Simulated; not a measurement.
# Cr2Fe2O6, LDA: a self-consistent calculation at fixed positions

Program: an electronic-structure code (development build), plane waves with its own PAW datasets. The cell is a slab in vacuum. It was generated, and needn't be a real material.

## Input

Lengths are in Å, energies in eV and positions fractional. Keys for the starting density, mixing and convergence are left out.

```yaml
crystal:
  lattice:
    - [5.448163, 0.0, 0.0]
    - [-0.007865, 5.045809, 0.0]
    - [0.0, 0.0, 19.96752058]
  atoms:
    - { symbol: Cr, position: [0.300391, 0.295415, 0.5339296] }
    - { symbol: Cr, position: [0.995831, 0.308642, 0.42569131] }
    - { symbol: Fe, position: [0.45254, 0.745742, 0.426228] }
    - { symbol: Fe, position: [0.875299, 0.819282, 0.53971853] }
    - { symbol: O, position: [0.972002, 0.425954, 0.50677206] }
    - { symbol: O, position: [0.834393, 0.988047, 0.44768788] }
    - { symbol: O, position: [0.131243, 0.001805, 0.57430869] }
    - { symbol: O, position: [0.315596, 0.127395, 0.44682383] }
    - { symbol: O, position: [0.499088, 0.64186, 0.52104296] }
    - { symbol: O, position: [0.625767, 0.080945, 0.57361621] }
kpoints:
  mp_grid: { grid: [4, 4, 1], shift: [0.0, 0.5, 0.0] }
magnetization:
  spin_polarized: false
scf:
  occupations: { method: fermi_dirac }
hamiltonian:
  pseudopotentials: { kind: paw }
  xc: lda
efield:
  axis: 3
  dipole_correction: true
basis:
  ecutwfc: 420
```

## Result

- Free energy: -18801.9999 eV per cell, -1880.2000 eV per atom (its zero depends on the PAW datasets)
- Energy extrapolated to zero smearing: -18801.6411 eV per cell
- Valence electrons: 96
- k-points at the start of the run: 8
- Spin: not polarised

Electrons near each atom are the smooth valence density's integral over a sphere (radii in Å: Cr 1.40, Fe 1.40, O 0.95). The spheres may overlap, only waves up to 11 Å⁻¹ are summed, and the values aren't ionic charges.

| Atom | Electrons |
|---|---|
| Cr 1 | 13.64 |
| Cr 2 | 13.97 |
| Fe 3 | 15.17 |
| Fe 4 | 15.80 |
| O 5 | 5.63 |
| O 6 | 5.47 |
| O 7 | 5.51 |
| O 8 | 5.52 |
| O 9 | 5.45 |
| O 10 | 5.34 |

Long-wave Fourier components of the smooth valence density, as its integral over the cell times exp(-iG·r), in electrons:

| h k l | d, Å | Re | Im |
|---|---|---|---|
| 0 0 1 | 19.968 | -89.2 | -3.87 |
| 0 0 2 | 9.984 | 70.5 | 5.88 |
| 0 0 3 | 6.656 | -44.7 | -4.89 |
| 1 0 0 | 5.448 | 4.97 | -4.70 |
| 1 0 1 | 5.256 | -6.76 | 5.83 |
| 1 0 -1 | 5.256 | -3.00 | 2.71 |
| 0 1 0 | 5.046 | 9.27 | -0.18 |
| 0 0 4 | 4.992 | 17.6 | 0.83 |
| 0 1 1 | 4.892 | -7.82 | 3.94 |
| 0 1 -1 | 4.892 | -8.24 | -3.65 |
| 1 0 2 | 4.782 | 7.92 | -5.99 |
| 1 0 -2 | 4.782 | 1.32 | -0.19 |
| 0 1 2 | 4.503 | 4.47 | -6.30 |
| 0 1 -2 | 4.503 | 4.71 | 6.16 |

This state isn't known to be the ground state.
